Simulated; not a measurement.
# N6Tl2Li2, a composed functional: a self-consistent calculation at fixed positions

Program: an electronic-structure code (development build), plane waves with its own PAW datasets. The cell is a known structure type with other elements put in, at an estimated volume. It was generated, and needn't be a real material.

## Input

Lengths are in Å, energies in eV and positions fractional. Keys for the starting density, mixing and convergence are left out.

```yaml
crystal:
  lattice:
    - [3.263854, 0.0, 0.0]
    - [1.631927, -5.252158, 0.0]
    - [0.0, 0.0, -8.367462]
  atoms:
    - { symbol: "N", position: [0.9224, 0.1552, 0.75] }
    - { symbol: "N", position: [0.0776, 0.8448, 0.25] }
    - { symbol: Tl, position: [0.2489, 0.5022, 0.75] }
    - { symbol: Tl, position: [0.7511, 0.4978, 0.25] }
    - { symbol: "N", position: [0.6436, 0.7128, 0.9435] }
    - { symbol: "N", position: [0.3564, 0.2872, 0.4435] }
    - { symbol: "N", position: [0.3564, 0.2872, 0.0565] }
    - { symbol: "N", position: [0.6436, 0.7128, 0.5565] }
    - { symbol: Li, position: [0.0, 0.0, 0.0] }
    - { symbol: Li, position: [0.0, 0.0, 0.5] }
kpoints:
  mp_grid: { grid: [6, 4, 2], shift: [0.5, 0.0, 0.0] }
magnetization:
  spin_polarized: false
scf:
  occupations: { method: fermi_dirac, width: 0.0613 }
  lower_state_search: "off"
hamiltonian:
  pseudopotentials: { kind: paw }
  xc:
    exchange: { pbe: { weight: 1.0, kappa: 0.669, mu: 0.2582 } }
    correlation: pbe
basis:
  ecutwfc: 420
```

## Result

- Free energy: -25702.4025 eV per cell, -2570.2402 eV per atom (its zero depends on the PAW datasets)
- Energy extrapolated to zero smearing: -25702.3075 eV per cell
- Valence electrons: 62
- k-points at the start of the run: 24
- Spin: not polarised

Electrons near each atom are the smooth valence density's integral over a sphere (radii in Å: N 1.02, Tl 1.40, Li 1.40). The spheres may overlap, only waves up to 11 Å⁻¹ are summed, and the values aren't ionic charges.

| Atom | Electrons |
|---|---|
| N 1 | 4.31 |
| N 2 | 4.31 |
| Tl 3 | 11.13 |
| Tl 4 | 11.13 |
| N 5 | 4.28 |
| N 6 | 4.28 |
| N 7 | 4.28 |
| N 8 | 4.28 |
| Li 9 | 2.93 |
| Li 10 | 2.93 |

Long-wave Fourier components of the smooth valence density, as its integral over the cell times exp(-iG·r), in electrons:

| h k l | d, Å | Re | Im |
|---|---|---|---|
| 0 1 0 | 5.252 | -14.6 | 0.00 |
| 0 1 1 | 4.448 | 1.03 | 0.00 |
| 0 1 -1 | 4.448 | -1.03 | 0.00 |
| 0 0 2 | 4.184 | -9.44 | 0.00 |
| 0 1 2 | 3.272 | 12.4 | 0.00 |
| 0 1 -2 | 3.272 | 12.4 | 0.00 |
| 1 0 0 | 3.117 | 1.55 | 0.00 |
| 1 1 0 | 3.117 | 1.55 | 0.00 |
| 1 0 1 | 2.921 | 6.84 | 0.00 |
| 1 0 -1 | 2.921 | -6.84 | 0.00 |
| 1 1 1 | 2.921 | -6.84 | 0.00 |
| 1 1 -1 | 2.921 | 6.84 | 0.00 |
| 0 2 0 | 2.626 | 2.97 | 0.00 |
| 0 2 1 | 2.506 | 7.08 | 0.00 |

This state isn't known to be the ground state.
